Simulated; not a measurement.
# HgP2O6, r2SCANh: a self-consistent calculation at fixed positions

Program: an electronic-structure code (development build), plane waves with its own PAW datasets. The cell is a known structure type with other elements put in, then strained and with its atoms displaced. It was generated, and needn't be a real material.

## Input

Lengths are in Å, energies in eV and positions fractional. Keys for the starting density, mixing and convergence are left out.

```yaml
crystal:
  lattice:
    - [4.739751, -0.087315, 0.025983]
    - [-2.445493, 4.127704, -0.13303]
    - [0.026707, -0.14247, 4.665311]
  atoms:
    - { symbol: Hg, position: [0.006068, 0.990565, 0.995613] }
    - { symbol: P, position: [0.290716, 0.629845, 0.490011] }
    - { symbol: P, position: [0.69536, 0.362993, 0.512382] }
    - { symbol: O, position: [0.354832, 0.027075, 0.326529] }
    - { symbol: O, position: [0.929035, 0.291922, 0.261946] }
    - { symbol: O, position: [0.658841, 0.635009, 0.293845] }
    - { symbol: O, position: [0.005495, 0.622949, 0.697462] }
    - { symbol: O, position: [0.605241, 0.022488, 0.729181] }
    - { symbol: O, position: [0.331748, 0.302158, 0.694267] }
kpoints:
  mp_grid: { grid: [3, 3, 2], shift: [0, 0, 0] }
magnetization:
  spin_polarized: false
scf:
  occupations: { method: fermi_dirac, width: 0.0301 }
hamiltonian:
  pseudopotentials: { kind: paw }
  xc: r2scanh
total_charge: 1
basis:
  ecutwfc: 500
```

## Result

The hybrid ran on the mesh above. Its free energy and density were then corrected to a 5×5×4 mesh, by adding the change that an r2SCAN run showed between the two meshes.

- Free energy: -18757.9176 eV per cell, -2084.2131 eV per atom (its zero depends on the PAW datasets)
- Valence electrons: 65
- k-points at the start of the run: 10
- Spin: not polarised

Electrons near each atom are the smooth valence density's integral over a sphere (radii in Å: Hg 1.40, P 1.39, O 0.95). The spheres may overlap, only waves up to 11 Å⁻¹ are summed, and the values aren't ionic charges.

| Atom | Electrons |
|---|---|
| Hg 1 | 18.63 |
| P 2 | 5.99 |
| P 3 | 8.06 |
| O 4 | 5.70 |
| O 5 | 5.79 |
| O 6 | 5.70 |
| O 7 | 6.06 |
| O 8 | 5.65 |
| O 9 | 5.71 |

Long-wave Fourier components of the smooth valence density, as its integral over the cell times exp(-iG·r), in electrons:

| h k l | d, Å | Re | Im |
|---|---|---|---|
| 0 0 1 | 4.659 | 1.73 | 0.62 |
| 1 -1 0 | 4.162 | 8.70 | -4.78 |
| 0 1 0 | 4.076 | 11.9 | -3.20 |
| 1 0 0 | 4.033 | 10.8 | 0.38 |
| 1 -1 1 | 3.166 | 15.4 | -0.52 |
| 0 1 -1 | 3.163 | 14.8 | 0.64 |
| 1 0 -1 | 3.082 | 11.5 | 1.28 |
| 1 -1 -1 | 3.046 | 13.2 | 3.52 |
| 1 0 1 | 3.017 | 17.9 | 0.74 |
| 0 1 1 | 2.981 | 14.0 | 1.51 |
| 1 -2 0 | 2.395 | 1.58 | -1.80 |
| 2 -1 0 | 2.369 | 0.96 | -1.70 |
| 0 0 2 | 2.329 | -6.53 | 0.42 |
| 1 1 0 | 2.321 | 0.48 | -1.25 |

This state isn't known to be the ground state.
